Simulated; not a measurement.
# Te4In2Ag2, a composed functional: a self-consistent calculation at fixed positions

Program: an electronic-structure code (development build), plane waves with its own PAW datasets. The cell is strained, with displaced atoms. It was generated, and needn't be a real material.

## Input

Lengths are in Å, energies in eV and positions fractional. Keys for the starting density, mixing and convergence are left out.

```yaml
crystal:
  lattice:
    - [0.075798, 6.758204, 0.052657]
    - [6.338079, 0.075798, -0.03122]
    - [3.237545, 3.365379, -6.472886]
  atoms:
    - { symbol: Te, position: [0.345702, 0.43473, 0.772] }
    - { symbol: Te, position: [0.630286, 0.10439, 0.272308] }
    - { symbol: Te, position: [0.872369, 0.895219, 0.755355] }
    - { symbol: Te, position: [0.108528, 0.663028, 0.276482] }
    - { symbol: In, position: [0.505722, 0.554636, 0.995216] }
    - { symbol: In, position: [0.271969, 0.732154, 0.507503] }
    - { symbol: Ag, position: [0.970951, 0.9974, 0.005255] }
    - { symbol: Ag, position: [0.79844, 0.271685, 0.452883] }
kpoints:
  mp_grid: { grid: [2, 2, 2], shift: [0, 0, 0] }
magnetization:
  spin_polarized: false
scf:
  occupations: { method: fermi_dirac }
hamiltonian:
  pseudopotentials: { kind: paw }
  xc:
    exchange: pbe
    correlation: pbe
    exx: { coeff: 0.233, omega: 0.21 }
basis:
  ecutwfc: 420
```

## Result

The hybrid ran on the mesh above. Its free energy and density were then corrected to a 3×3×3 mesh, by adding the change that a PBE run showed between the two meshes.

- Free energy: -54327.8530 eV per cell, -6790.9816 eV per atom (its zero depends on the PAW datasets)
- Valence electrons: 128
- k-points at the start of the run: 8
- Spin: not polarised

Electrons near each atom are the smooth valence density's integral over a sphere (radii in Å: Te 1.40, In 1.40, Ag 1.40). The spheres may overlap, only waves up to 11 Å⁻¹ are summed, and the values aren't ionic charges.

| Atom | Electrons |
|---|---|
| Te 1 | 14.29 |
| Te 2 | 14.16 |
| Te 3 | 14.18 |
| Te 4 | 14.17 |
| In 5 | 11.34 |
| In 6 | 11.61 |
| Ag 7 | 18.08 |
| Ag 8 | 18.04 |

Long-wave Fourier components of the smooth valence density, as its integral over the cell times exp(-iG·r), in electrons:

| h k l | d, Å | Re | Im |
|---|---|---|---|
| 0 0 1 | 6.483 | -1.12 | -4.49 |
| 1 0 0 | 6.031 | 12.4 | 8.76 |
| 1 0 1 | 5.953 | 9.28 | -4.19 |
| 0 1 1 | 5.715 | 3.14 | 2.32 |
| 0 1 0 | 5.671 | 5.15 | 4.12 |
| 1 1 1 | 4.676 | -0.47 | 3.82 |
| 1 -1 0 | 4.569 | -1.32 | 16.9 |
| 1 1 0 | 3.799 | 48.5 | 37.7 |
| 1 1 2 | 3.786 | 31.9 | -41.8 |
| 1 -1 -1 | 3.767 | 58.7 | -43.4 |
| 1 -1 1 | 3.704 | 40.8 | 46.6 |
| 1 0 -1 | 3.667 | -5.06 | -0.93 |
| 1 0 2 | 3.615 | -0.96 | 6.00 |
| 0 1 2 | 3.587 | 9.64 | -8.84 |

This state isn't known to be the ground state.
